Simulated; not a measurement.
# TeCd2Cl6, PBE0: a self-consistent calculation at fixed positions

Program: an electronic-structure code (development build), plane waves with its own PAW datasets. The cell is a known structure type with other elements put in, at an estimated volume. It was generated, and needn't be a real material.

## Input

Lengths are in Å, energies in eV and positions fractional. Keys for the starting density, mixing and convergence are left out.

```yaml
crystal:
  lattice:
    - [0.0, 4.931025, 4.931025]
    - [4.931025, 0.0, 4.931025]
    - [4.931025, 4.931025, 0.0]
  atoms:
    - { symbol: Te, position: [0.0, 0.0, 0.0] }
    - { symbol: Cd, position: [0.25, 0.25, 0.25] }
    - { symbol: Cd, position: [0.75, 0.75, 0.75] }
    - { symbol: Cl, position: [0.76, 0.24, 0.24] }
    - { symbol: Cl, position: [0.24, 0.76, 0.24] }
    - { symbol: Cl, position: [0.24, 0.76, 0.76] }
    - { symbol: Cl, position: [0.76, 0.24, 0.76] }
    - { symbol: Cl, position: [0.24, 0.24, 0.76] }
    - { symbol: Cl, position: [0.76, 0.76, 0.24] }
kpoints:
  mp_grid: { grid: [2, 2, 2], shift: [0, 0, 0] }
magnetization:
  spin_polarized: false
scf:
  occupations: { method: fermi_dirac }
hamiltonian:
  pseudopotentials: { kind: paw }
  xc: pbe0
basis:
  ecutwfc: 420
```

## Result

The hybrid ran on the mesh above. Its free energy and density were then corrected to a 3×3×3 mesh, by adding the change that a PBE run showed between the two meshes.

- Free energy: -29982.2201 eV per cell, -3331.3578 eV per atom (its zero depends on the PAW datasets)
- Valence electrons: 98
- k-points at the start of the run: 3
- Spin: not polarised

Electrons near each atom are the smooth valence density's integral over a sphere (radii in Å: Te 1.40, Cd 1.40, Cl 1.28). The spheres may overlap, only waves up to 11 Å⁻¹ are summed, and the values aren't ionic charges.

| Atom | Electrons |
|---|---|
| Te 1 | 14.31 |
| Cd 2 | 18.37 |
| Cd 3 | 18.37 |
| Cl 4 | 6.27 |
| Cl 5 | 6.27 |
| Cl 6 | 6.27 |
| Cl 7 | 6.27 |
| Cl 8 | 6.27 |
| Cl 9 | 6.27 |

Long-wave Fourier components of the smooth valence density, as its integral over the cell times exp(-iG·r), in electrons:

| h k l | d, Å | Re | Im |
|---|---|---|---|
| 0 0 1 | 5.694 | 15.4 | 0.00 |
| 0 1 0 | 5.694 | 15.4 | 0.00 |
| 1 0 0 | 5.694 | 15.4 | 0.00 |
| 1 1 1 | 5.694 | 15.4 | 0.00 |
| 0 1 1 | 4.931 | -10.2 | 0.00 |
| 1 0 1 | 4.931 | -10.2 | 0.00 |
| 1 1 0 | 4.931 | -10.2 | 0.00 |
| 0 1 -1 | 3.487 | 31.2 | 0.00 |
| 1 0 -1 | 3.487 | 31.2 | 0.00 |
| 1 1 2 | 3.487 | 31.2 | 0.00 |
| 1 2 1 | 3.487 | 31.2 | 0.00 |
| 1 -1 0 | 3.487 | 31.2 | 0.00 |
| 2 1 1 | 3.487 | 31.2 | 0.00 |
| 0 1 2 | 2.974 | 8.69 | 0.00 |

This state isn't known to be the ground state.
